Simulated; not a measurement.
# Pd3Tb, a composed functional: a self-consistent calculation at fixed positions

Program: an electronic-structure code (development build), plane waves with its own PAW datasets. The cell is a known structure type with other elements put in, at an estimated volume. It was generated, and needn't be a real material.

## Input

Lengths are in Å, energies in eV and positions fractional. Keys for the starting density, mixing and convergence are left out.

```yaml
crystal:
  lattice:
    - [4.146596, 0.0, 0.0]
    - [0.0, 4.146596, 0.0]
    - [0.0, 0.0, 4.146596]
  atoms:
    - { symbol: Pd, position: [0.0, 0.5, 0.5] }
    - { symbol: Pd, position: [0.5, 0.0, 0.5] }
    - { symbol: Pd, position: [0.5, 0.5, 0.0] }
    - { symbol: Tb, position: [0.0, 0.0, 0.0] }
kpoints:
  mp_grid: { grid: [4, 4, 4], shift: [0.5, 0.5, 0.5] }
magnetization:
  spin_polarized: false
scf:
  occupations: { method: fermi_dirac }
  lower_state_search: standard
hamiltonian:
  pseudopotentials: { kind: paw }
  xc: { exchange: r2scan, correlation: pbesol }
basis:
  ecutwfc: 500
```

## Result

- Free energy: -30948.0747 eV per cell, -7737.0187 eV per atom (its zero depends on the PAW datasets)
- Energy extrapolated to zero smearing: -30948.0178 eV per cell
- Valence electrons: 73
- k-points at the start of the run: 32 (the crystal's symmetry wasn't imposed)
- Spin: not polarised

Electrons near each atom are the smooth valence density's integral over a sphere (radii in Å: Pd 1.40, Tb 1.40). The spheres may overlap, only waves up to 11 Å⁻¹ are summed, and the values aren't ionic charges.

| Atom | Electrons |
|---|---|
| Pd 1 | 17.34 |
| Pd 2 | 17.34 |
| Pd 3 | 17.34 |
| Tb 4 | 16.86 |

Long-wave Fourier components of the smooth valence density, as its integral over the cell times exp(-iG·r), in electrons:

| h k l | d, Å | Re | Im |
|---|---|---|---|
| 0 0 1 | 4.147 | -0.13 | 0.00 |
| 0 1 0 | 4.147 | -0.13 | 0.00 |
| 1 0 0 | 4.147 | -0.13 | 0.00 |
| 0 1 1 | 2.932 | -0.14 | 0.00 |
| 0 1 -1 | 2.932 | -0.14 | 0.00 |
| 1 0 1 | 2.932 | -0.14 | 0.00 |
| 1 0 -1 | 2.932 | -0.14 | 0.00 |
| 1 1 0 | 2.932 | -0.14 | 0.00 |
| 1 -1 0 | 2.932 | -0.14 | 0.00 |
| 1 1 1 | 2.394 | 37.7 | 0.00 |
| 1 1 -1 | 2.394 | 37.7 | 0.00 |
| 1 -1 1 | 2.394 | 37.7 | 0.00 |
| 1 -1 -1 | 2.394 | 37.7 | 0.00 |
| 0 0 2 | 2.073 | 31.5 | 0.00 |

This state isn't known to be the ground state.
